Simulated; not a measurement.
# Sn4Cu4Y4, a composed functional: a self-consistent calculation at fixed positions

Program: an electronic-structure code (development build), plane waves with its own PAW datasets. The cell is a known structure type with other elements put in, at an estimated volume. It was generated, and needn't be a real material.

## Input

Lengths are in Å, energies in eV and positions fractional. Keys for the starting density, mixing and convergence are left out.

```yaml
crystal:
  lattice:
    - [7.190141, 0.0, 0.0]
    - [0.0, 4.482375, 0.0]
    - [0.0, 0.0, 7.734315]
  atoms:
    - { symbol: Sn, position: [0.301, 0.25, 0.41] }
    - { symbol: Sn, position: [0.199, 0.75, 0.91] }
    - { symbol: Sn, position: [0.801, 0.25, 0.09] }
    - { symbol: Sn, position: [0.699, 0.75, 0.59] }
    - { symbol: Cu, position: [0.199, 0.25, 0.09] }
    - { symbol: Cu, position: [0.301, 0.75, 0.59] }
    - { symbol: Cu, position: [0.699, 0.25, 0.41] }
    - { symbol: Cu, position: [0.801, 0.75, 0.91] }
    - { symbol: "Y", position: [0.0, 0.25, 0.7] }
    - { symbol: "Y", position: [0.5, 0.75, 0.2] }
    - { symbol: "Y", position: [0.5, 0.25, 0.8] }
    - { symbol: "Y", position: [0.0, 0.75, 0.3] }
kpoints:
  mp_grid: { grid: [3, 4, 3], shift: [0.5, 0.5, 0.5] }
magnetization:
  spin_polarized: false
scf:
  occupations: { method: methfessel_paxton, width: 0.0173 }
  lower_state_search: "off"
hamiltonian:
  pseudopotentials: { kind: paw }
  xc:
    exchange: { pbe: { weight: 1.0, kappa: 1.258, mu: 0.2746 } }
    correlation: { pbe: { weight: 1.0, beta: 0.0528 } }
basis:
  ecutwfc: 420
```

## Result

- Free energy: -66546.9576 eV per cell, -5545.5798 eV per atom (its zero depends on the PAW datasets)
- Energy extrapolated to zero smearing: -66546.9576 eV per cell
- Valence electrons: 176
- k-points at the start of the run: 8
- Spin: not polarised

Electrons near each atom are the smooth valence density's integral over a sphere (radii in Å: Sn 1.40, Cu 1.40, Y 1.40). The spheres may overlap, only waves up to 11 Å⁻¹ are summed, and the values aren't ionic charges.

| Atom | Electrons |
|---|---|
| Sn 1 | 12.52 |
| Sn 2 | 12.52 |
| Sn 3 | 12.52 |
| Sn 4 | 12.52 |
| Cu 5 | 18.62 |
| Cu 6 | 18.62 |
| Cu 7 | 18.62 |
| Cu 8 | 18.62 |
| Y 9 | 8.92 |
| Y 10 | 8.92 |
| Y 11 | 8.92 |
| Y 12 | 8.92 |

Long-wave Fourier components of the smooth valence density, as the integral over the cell of the density times exp(-iG·r), in electrons:

| h k l | d, Å | Re | Im |
|---|---|---|---|
| 1 0 1 | 5.266 | 20.3 | 0.00 |
| 1 0 -1 | 5.266 | 20.3 | 0.00 |
| 0 1 1 | 3.878 | -30.1 | 0.00 |
| 0 1 -1 | 3.878 | 30.1 | 0.00 |
| 0 0 2 | 3.867 | 22.4 | 0.00 |
| 2 0 0 | 3.595 | -55.4 | 0.00 |
| 1 1 1 | 3.413 | -20.2 | 0.00 |
| 1 1 -1 | 3.413 | -20.2 | 0.00 |
| 1 -1 1 | 3.413 | 20.2 | 0.00 |
| 1 -1 -1 | 3.413 | 20.2 | 0.00 |
| 1 0 2 | 3.406 | -21.6 | 0.00 |
| 1 0 -2 | 3.406 | 21.6 | 0.00 |
| 2 0 1 | 3.260 | -8.10 | 0.00 |
| 2 0 -1 | 3.260 | 8.10 | 0.00 |

This state isn't known to be the ground state.
